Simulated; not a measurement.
# PLa, r2SCAN: a self-consistent calculation at fixed positions

Program: an electronic-structure code (development build), plane waves with its own PAW datasets. The cell matches entry 9008659 of the Crystallography Open Database, at 1.023 times its volume per atom.

## Input

Lengths are in Å, energies in eV and positions fractional. Keys for the starting density, mixing and convergence are left out.

```yaml
crystal:
  lattice:
    - [0.0, 3.029502, 3.029502]
    - [3.029502, 0.0, 3.029502]
    - [3.029502, 3.029502, 0.0]
  atoms:
    - { symbol: P, position: [0.5, 0.5, 0.5] }
    - { symbol: La, position: [0.0, 0.0, 0.0] }
kpoints:
  mp_grid: { grid: [5, 5, 5], shift: [0.0, 0.0, 0.0] }
magnetization:
  spin_polarized: false
scf:
  occupations: { method: fermi_dirac }
  lower_state_search: "off"
hamiltonian:
  pseudopotentials: { kind: paw }
  xc: r2scan
basis:
  ecutwfc: 500
```

## Result

- Free energy: -7027.4742 eV per cell, -3513.7371 eV per atom (its zero depends on the PAW datasets)
- Energy extrapolated to zero smearing: -7027.4682 eV per cell
- Valence electrons: 16
- k-points at the start of the run: 10
- Spin: not polarised

Electrons near each atom are the smooth valence density's integral over a sphere (radii in Å: P 1.39, La 1.40). The spheres may overlap, only waves up to 11 Å⁻¹ are summed, and the values aren't ionic charges.

| Atom | Electrons |
|---|---|
| P 1 | 4.56 |
| La 2 | 8.14 |

Long-wave Fourier components of the smooth valence density, as its integral over the cell times exp(-iG·r), in electrons:

| h k l | d, Å | Re | Im |
|---|---|---|---|
| 0 0 1 | 3.498 | 2.51 | 0.00 |
| 0 1 0 | 3.498 | 2.51 | 0.00 |
| 1 0 0 | 3.498 | 2.51 | 0.00 |
| 1 1 1 | 3.498 | 2.51 | 0.00 |
| 0 1 1 | 3.030 | 5.96 | 0.00 |
| 1 0 1 | 3.030 | 5.96 | 0.00 |
| 1 1 0 | 3.030 | 5.96 | 0.00 |
| 0 1 -1 | 2.142 | 2.27 | 0.00 |
| 1 0 -1 | 2.142 | 2.27 | 0.00 |
| 1 1 2 | 2.142 | 2.27 | 0.00 |
| 1 2 1 | 2.142 | 2.27 | 0.00 |
| 1 -1 0 | 2.142 | 2.27 | 0.00 |
| 2 1 1 | 2.142 | 2.27 | 0.00 |
| 1 1 -1 | 1.827 | 0.95 | 0.00 |

This state isn't known to be the ground state.
